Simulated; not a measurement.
# Br4Pt4, PBE: a self-consistent calculation at fixed positions

Program: an electronic-structure code (development build), plane waves with its own PAW datasets. The cell is a known structure type with other elements put in, then strained and with its atoms displaced. It was generated, and needn't be a real material.

## Input

Lengths are in Å, energies in eV and positions fractional. Keys for the starting density, mixing and convergence are left out.

```yaml
crystal:
  lattice:
    - [4.234518, -0.000628, -0.003117]
    - [-0.000628, 4.226194, 0.004647]
    - [-0.008814, 0.013138, 11.955798]
  atoms:
    - { symbol: Br, position: [0.243631, 0.242874, 0.171008] }
    - { symbol: Br, position: [0.212725, 0.243203, 0.663432] }
    - { symbol: Br, position: [0.77708, 0.721764, 0.344487] }
    - { symbol: Br, position: [0.771196, 0.768118, 0.835422] }
    - { symbol: Pt, position: [0.010745, 0.982764, 0.013975] }
    - { symbol: Pt, position: [0.513518, 0.016183, 0.48641] }
    - { symbol: Pt, position: [0.498128, 0.501769, 0.996576] }
    - { symbol: Pt, position: [0.010178, 0.449377, 0.498143] }
kpoints:
  mp_grid: { grid: [4, 4, 2], shift: [0.0, 0.5, 0.5] }
magnetization:
  spin_polarized: false
scf:
  occupations: { method: fermi_dirac }
  lower_state_search: "off"
hamiltonian:
  pseudopotentials: { kind: paw }
  xc: pbe
basis:
  ecutwfc: 420
```

## Result

- Free energy: -61223.2939 eV per cell, -7652.9117 eV per atom (its zero depends on the PAW datasets)
- Energy extrapolated to zero smearing: -61223.2435 eV per cell
- Valence electrons: 100
- k-points at the start of the run: 16
- Spin: not polarised

Electrons near each atom are the smooth valence density's integral over a sphere (radii in Å: Br 1.40, Pt 1.40). The spheres may overlap, only waves up to 11 Å⁻¹ are summed, and the values aren't ionic charges.

| Atom | Electrons |
|---|---|
| Br 1 | 6.11 |
| Br 2 | 6.17 |
| Br 3 | 6.24 |
| Br 4 | 6.06 |
| Pt 5 | 16.78 |
| Pt 6 | 16.77 |
| Pt 7 | 16.68 |
| Pt 8 | 16.95 |

Long-wave Fourier components of the smooth valence density, as its integral over the cell times exp(-iG·r), in electrons:

| h k l | d, Å | Re | Im |
|---|---|---|---|
| 0 0 1 | 11.956 | -0.59 | -2.77 |
| 0 0 2 | 5.978 | 51.8 | 1.41 |
| 1 0 0 | 4.234 | 2.49 | -0.80 |
| 0 1 0 | 4.226 | 0.65 | -4.16 |
| 1 0 -1 | 3.993 | -0.36 | -1.49 |
| 1 0 1 | 3.990 | -0.99 | -1.29 |
| 0 1 1 | 3.987 | -0.33 | 5.67 |
| 0 0 3 | 3.985 | -0.13 | -6.57 |
| 0 1 -1 | 3.982 | 0.26 | 8.56 |
| 1 0 -2 | 3.458 | 11.5 | 4.15 |
| 0 1 2 | 3.454 | -11.6 | -4.33 |
| 1 0 2 | 3.453 | -13.2 | -4.45 |
| 0 1 -2 | 3.447 | 11.6 | -1.70 |
| 1 -1 0 | 2.992 | 11.2 | 1.75 |

This state isn't known to be the ground state.
